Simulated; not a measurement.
# S8Sc4Mn2, PBE: a self-consistent calculation at fixed positions

Program: an electronic-structure code (development build), plane waves with its own PAW datasets. The cell is a crystal's, with a point defect. It was generated, and needn't be a real material.

## Input

Lengths are in Å, energies in eV and positions fractional. Keys for the starting density, mixing and convergence are left out.

```yaml
crystal:
  lattice:
    - [-0.191526, 5.280732, 5.468597]
    - [5.306557, -0.197191, 5.474262]
    - [5.187744, 5.167583, -0.078378]
  atoms:
    - { symbol: S, position: [0.277889, 0.22645, 0.27789] }
    - { symbol: S, position: [0.256089, 0.700437, 0.731138] }
    - { symbol: S, position: [0.256038, 0.227306, 0.756698] }
    - { symbol: S, position: [0.736153, 0.264921, 0.772208] }
    - { symbol: S, position: [0.697984, 0.281163, 0.274657] }
    - { symbol: Sc, position: [0.729175, 0.757255, 0.752381] }
    - { symbol: S, position: [0.264881, 0.748774, 0.232986] }
    - { symbol: S, position: [0.719367, 0.726966, 0.280761] }
    - { symbol: Sc, position: [0.482702, 0.505417, 0.516537] }
    - { symbol: Sc, position: [0.976651, 0.541213, 0.466666] }
    - { symbol: Sc, position: [0.49274, 0.489669, 0.993739] }
    - { symbol: S, position: [0.508078, 0.98538, 0.478447] }
    - { symbol: Mn, position: [0.0874, 0.165184, 0.153221] }
    - { symbol: Mn, position: [0.900793, 0.869952, 0.856457] }
kpoints:
  mp_grid: { grid: [3, 3, 3], shift: [0.5, 0.0, 0.5] }
magnetization:
  spin_polarized: false
scf:
  occupations: { method: fermi_dirac }
  lower_state_search: "off"
hamiltonian:
  pseudopotentials: { kind: paw }
  xc: pbe
basis:
  ecutwfc: 420
```

## Result

- Free energy: -23561.7461 eV per cell, -1682.9819 eV per atom (its zero depends on the PAW datasets)
- Energy extrapolated to zero smearing: -23561.4074 eV per cell
- Valence electrons: 122
- k-points at the start of the run: 14
- Spin: not polarised

Electrons near each atom are the smooth valence density's integral over a sphere (radii in Å: S 1.32, Sc 1.40, Mn 1.40). The spheres may overlap, only waves up to 11 Å⁻¹ are summed, and the values aren't ionic charges.

| Atom | Electrons |
|---|---|
| S 1 | 5.32 |
| S 2 | 5.48 |
| S 3 | 5.15 |
| S 4 | 5.34 |
| S 5 | 5.30 |
| Sc 6 | 9.72 |
| S 7 | 5.27 |
| S 8 | 5.35 |
| Sc 9 | 9.81 |
| Sc 10 | 9.53 |
| Sc 11 | 9.65 |
| S 12 | 5.18 |
| Mn 13 | 14.09 |
| Mn 14 | 14.30 |

Long-wave Fourier components of the smooth valence density, as its integral over the cell times exp(-iG·r), in electrons:

| h k l | d, Å | Re | Im |
|---|---|---|---|
| 0 1 0 | 6.350 | -8.50 | 5.05 |
| 1 0 0 | 6.341 | 2.34 | 5.00 |
| 0 0 1 | 6.157 | 0.67 | 2.91 |
| 1 1 1 | 6.040 | -6.76 | 0.67 |
| 1 1 0 | 5.510 | 1.80 | 1.18 |
| 0 1 1 | 5.336 | -6.64 | -2.55 |
| 1 0 1 | 5.316 | -6.21 | -1.82 |
| 1 -1 0 | 3.881 | 30.8 | 0.48 |
| 1 0 -1 | 3.860 | 22.3 | 1.42 |
| 0 1 -1 | 3.857 | 30.5 | -5.21 |
| 1 2 1 | 3.806 | -21.0 | 0.63 |
| 2 1 1 | 3.795 | -16.0 | 3.78 |
| 1 1 2 | 3.661 | -13.8 | -1.41 |
| 1 2 0 | 3.322 | -28.2 | -5.36 |

This state isn't known to be the ground state.
